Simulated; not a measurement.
# Tl2Au2P2Se6, PBE with spin-orbit coupling: a self-consistent calculation at fixed positions

Program: an electronic-structure code (development build), plane waves with its own PAW datasets. The cell is strained, with displaced atoms. It was generated, and needn't be a real material.

## Input

Lengths are in Å, energies in eV and positions fractional. Keys for the starting density, mixing and convergence are left out.

```yaml
crystal:
  lattice:
    - [6.105657, 3.533042, -0.036915]
    - [6.141779, -3.594728, -0.046191]
    - [-1.870915, -3.563435, -7.154423]
  atoms:
    - { symbol: Tl, position: [0.066446, 0.264613, 0.777683] }
    - { symbol: Tl, position: [0.955619, 0.7094, 0.250116] }
    - { symbol: Au, position: [0.221663, 0.768002, 0.998303] }
    - { symbol: Au, position: [0.761059, 0.23939, 0.005142] }
    - { symbol: P, position: [0.385846, 0.03297, 0.363808] }
    - { symbol: P, position: [0.649218, 0.950836, 0.656412] }
    - { symbol: Se, position: [0.414808, 0.242675, 0.20013] }
    - { symbol: Se, position: [0.597625, 0.754935, 0.825216] }
    - { symbol: Se, position: [0.99496, 0.804838, 0.676002] }
    - { symbol: Se, position: [0.50751, 0.676015, 0.339312] }
    - { symbol: Se, position: [0.011086, 0.204964, 0.330895] }
    - { symbol: Se, position: [0.494407, 0.315979, 0.665644] }
kpoints:
  mp_grid: { grid: [4, 3, 3], shift: [0.0, 0.5, 0.0] }
magnetization:
  noncollinear: true
  spin_orbit: true
scf:
  occupations: { method: methfessel_paxton, width: 0.0247 }
hamiltonian:
  pseudopotentials: { kind: paw_fr }
  xc: pbe
basis:
  ecutwfc: 420
```

## Result

- Free energy: -83661.9791 eV per cell, -6971.8316 eV per atom (its zero depends on the PAW datasets)
- Energy extrapolated to zero smearing: -83661.9791 eV per cell
- Valence electrons: 170
- k-points at the start of the run: 19
- Spin: spinor wavefunctions, with every site's spin moment under 0.01 μB

Electrons near each atom are the smooth valence density's integral over a sphere (radii in Å: Tl 1.40, Au 1.40, P 1.39, Se 1.40). The spheres may overlap, only waves up to 11 Å⁻¹ are summed, and the values aren't ionic charges.

| Atom | Electrons |
|---|---|
| Tl 1 | 11.14 |
| Tl 2 | 11.14 |
| Au 3 | 17.83 |
| Au 4 | 17.82 |
| P 5 | 5.19 |
| P 6 | 5.28 |
| Se 7 | 15.11 |
| Se 8 | 15.03 |
| Se 9 | 15.34 |
| Se 10 | 15.04 |
| Se 11 | 15.17 |
| Se 12 | 15.07 |

Long-wave Fourier components of the smooth valence density, as its integral over the cell times exp(-iG·r), in electrons:

| h k l | d, Å | Re | Im |
|---|---|---|---|
| 0 0 1 | 7.162 | 13.8 | -0.61 |
| 1 1 0 | 5.931 | 18.2 | 1.62 |
| 0 1 0 | 5.920 | 4.28 | -0.60 |
| 1 0 -1 | 5.879 | 12.2 | 0.14 |
| 0 1 1 | 5.400 | -8.32 | 3.42 |
| 1 0 0 | 5.354 | -4.77 | -0.03 |
| 1 1 -1 | 5.256 | 29.3 | -1.79 |
| 1 1 1 | 4.095 | 7.44 | -0.40 |
| 0 1 -1 | 4.024 | 11.1 | -1.87 |
| 1 0 -2 | 4.017 | 4.09 | 1.20 |
| 0 0 2 | 3.581 | -31.6 | 6.00 |
| 1 -1 -1 | 3.564 | -29.6 | -3.43 |
| 1 2 0 | 3.557 | 0.15 | 0.77 |
| 0 1 2 | 3.557 | -10.7 | 1.08 |

This state isn't known to be the ground state.
